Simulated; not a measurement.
# Sn3NiSr, r2SCAN with spin-orbit coupling: a self-consistent calculation at fixed positions

Program: an electronic-structure code (development build), plane waves with its own PAW datasets. The cell is strained, with displaced atoms. It was generated, and needn't be a real material.

## Input

Lengths are in Å, energies in eV and positions fractional. Keys for the starting density, mixing and convergence are left out.

```yaml
crystal:
  lattice:
    - [-0.033699, 4.663708, -0.064236]
    - [4.752694, -0.033699, -0.013915]
    - [2.375467, 2.388727, -5.474877]
  atoms:
    - { symbol: Sn, position: [0.747674, 0.250283, 0.492804] }
    - { symbol: Sn, position: [0.231452, 0.755195, 0.492929] }
    - { symbol: Sn, position: [0.441111, 0.440857, 0.137288] }
    - { symbol: Ni, position: [0.654036, 0.655694, 0.679708] }
    - { symbol: Sr, position: [0.02053, 0.983489, 0.989457] }
kpoints:
  mp_grid: { grid: [4, 4, 4], shift: [0.0, 0.5, 0.5] }
magnetization:
  noncollinear: true
  spin_orbit: true
scf:
  occupations: { method: gaussian, width: 0.0291 }
hamiltonian:
  pseudopotentials: { kind: paw_fr }
  xc: r2scan
basis:
  ecutwfc: 500
```

## Result

- Free energy: -27481.8930 eV per cell, -5496.3786 eV per atom (its zero depends on the PAW datasets)
- Energy extrapolated to zero smearing: -27481.8920 eV per cell
- Valence electrons: 70
- k-points at the start of the run: 32
- Spin: spinor wavefunctions, with every site's spin moment under 0.01 μB

Electrons near each atom are the smooth valence density's integral over a sphere (radii in Å: Sn 1.40, Ni 1.38, Sr 1.40). The spheres may overlap, only waves up to 11 Å⁻¹ are summed, and the values aren't ionic charges.

| Atom | Electrons |
|---|---|
| Sn 1 | 12.34 |
| Sn 2 | 12.34 |
| Sn 3 | 12.37 |
| Ni 4 | 17.80 |
| Sr 5 | 8.04 |

Long-wave Fourier components of the smooth valence density, as the integral over the cell of the density times exp(-iG·r), in electrons:

| h k l | d, Å | Re | Im |
|---|---|---|---|
| 0 0 1 | 5.434 | -15.1 | 5.54 |
| 0 1 1 | 4.364 | -11.3 | -7.44 |
| 0 1 0 | 4.344 | -11.8 | 9.90 |
| 1 0 1 | 4.328 | -11.7 | -9.16 |
| 1 0 0 | 4.243 | -11.2 | 8.36 |
| 1 -1 0 | 3.352 | 10.5 | -2.55 |
| 1 1 1 | 3.304 | 10.5 | -1.56 |
| 1 0 2 | 2.899 | 16.9 | 6.75 |
| 0 1 2 | 2.890 | 16.2 | 7.50 |
| 1 -1 1 | 2.873 | 19.1 | 7.34 |
| 0 1 -1 | 2.873 | 14.7 | -5.25 |
| 1 1 2 | 2.853 | 17.6 | 7.75 |
| 1 -1 -1 | 2.834 | 19.0 | -6.84 |
| 1 0 -1 | 2.823 | 13.9 | -6.03 |

This state isn't known to be the ground state.
